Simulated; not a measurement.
# Ce4Sn4Au4, PBE: a self-consistent calculation at fixed positions

Program: an electronic-structure code (development build), plane waves with its own PAW datasets. The cell is strained, with displaced atoms. It was generated, and needn't be a real material.

## Input

Lengths are in Å, energies in eV and positions fractional. Keys for the starting density, mixing and convergence are left out.

```yaml
crystal:
  lattice:
    - [6.977484, 4.028326, 0.006246]
    - [-2.331216, 4.037659, 0.034103]
    - [-0.022736, 0.051153, 7.637846]
  atoms:
    - { symbol: Ce, position: [0.02752, 0.034763, 0.048188] }
    - { symbol: Ce, position: [0.477572, 0.468378, 0.023918] }
    - { symbol: Ce, position: [0.995109, 0.073259, 0.542705] }
    - { symbol: Ce, position: [0.478094, 0.447095, 0.516551] }
    - { symbol: Sn, position: [0.322278, 0.003414, 0.786566] }
    - { symbol: Sn, position: [0.856037, 0.446805, 0.806593] }
    - { symbol: Sn, position: [0.197912, 0.478183, 0.308244] }
    - { symbol: Sn, position: [0.653148, 0.944975, 0.319005] }
    - { symbol: Au, position: [0.338132, 0.045477, 0.251543] }
    - { symbol: Au, position: [0.833726, 0.446152, 0.194291] }
    - { symbol: Au, position: [0.166035, 0.474034, 0.735037] }
    - { symbol: Au, position: [0.655478, 0.996176, 0.690838] }
kpoints:
  mp_grid: { grid: [3, 4, 3], shift: [0.5, 0.0, 0.0] }
magnetization:
  spin_polarized: false
scf:
  occupations: { method: fermi_dirac }
  lower_state_search: "off"
hamiltonian:
  pseudopotentials: { kind: paw }
  xc: pbe
basis:
  ecutwfc: 420
```

## Result

- Free energy: -103001.1666 eV per cell, -8583.4306 eV per atom (its zero depends on the PAW datasets)
- Energy extrapolated to zero smearing: -103000.7078 eV per cell
- Valence electrons: 180
- k-points at the start of the run: 19
- Spin: not polarised

Electrons near each atom are the smooth valence density's integral over a sphere (radii in Å: Ce 1.40, Sn 1.40, Au 1.40). The spheres may overlap, only waves up to 11 Å⁻¹ are summed, and the values aren't ionic charges.

| Atom | Electrons |
|---|---|
| Ce 1 | 9.44 |
| Ce 2 | 9.36 |
| Ce 3 | 9.45 |
| Ce 4 | 9.51 |
| Sn 5 | 12.54 |
| Sn 6 | 12.48 |
| Sn 7 | 12.70 |
| Sn 8 | 12.43 |
| Au 9 | 18.22 |
| Au 10 | 17.92 |
| Au 11 | 18.14 |
| Au 12 | 17.95 |

Long-wave Fourier components of the smooth valence density, as the integral over the cell of the density times exp(-iG·r), in electrons:

| h k l | d, Å | Re | Im |
|---|---|---|---|
| 1 0 0 | 8.057 | -2.27 | -7.76 |
| 0 0 1 | 7.637 | -4.91 | -0.12 |
| 1 0 1 | 5.547 | 8.37 | 5.42 |
| 1 0 -1 | 5.538 | 7.95 | -4.63 |
| 0 1 0 | 4.662 | 0.06 | -22.5 |
| 1 -1 0 | 4.035 | -18.7 | 9.30 |
| 1 1 0 | 4.035 | -26.7 | -4.73 |
| 2 0 0 | 4.028 | -20.0 | 3.59 |
| 0 1 1 | 4.005 | -10.8 | -1.32 |
| 0 1 -1 | 3.954 | -8.66 | -1.21 |
| 0 0 2 | 3.819 | -55.1 | -6.29 |
| 1 1 1 | 3.588 | -6.76 | -20.3 |
| 1 -1 -1 | 3.585 | 13.1 | -14.2 |
| 2 0 1 | 3.565 | 18.1 | 20.7 |

This state isn't known to be the ground state. Spin polarisation was switched off, and a magnetic state may lie much lower.
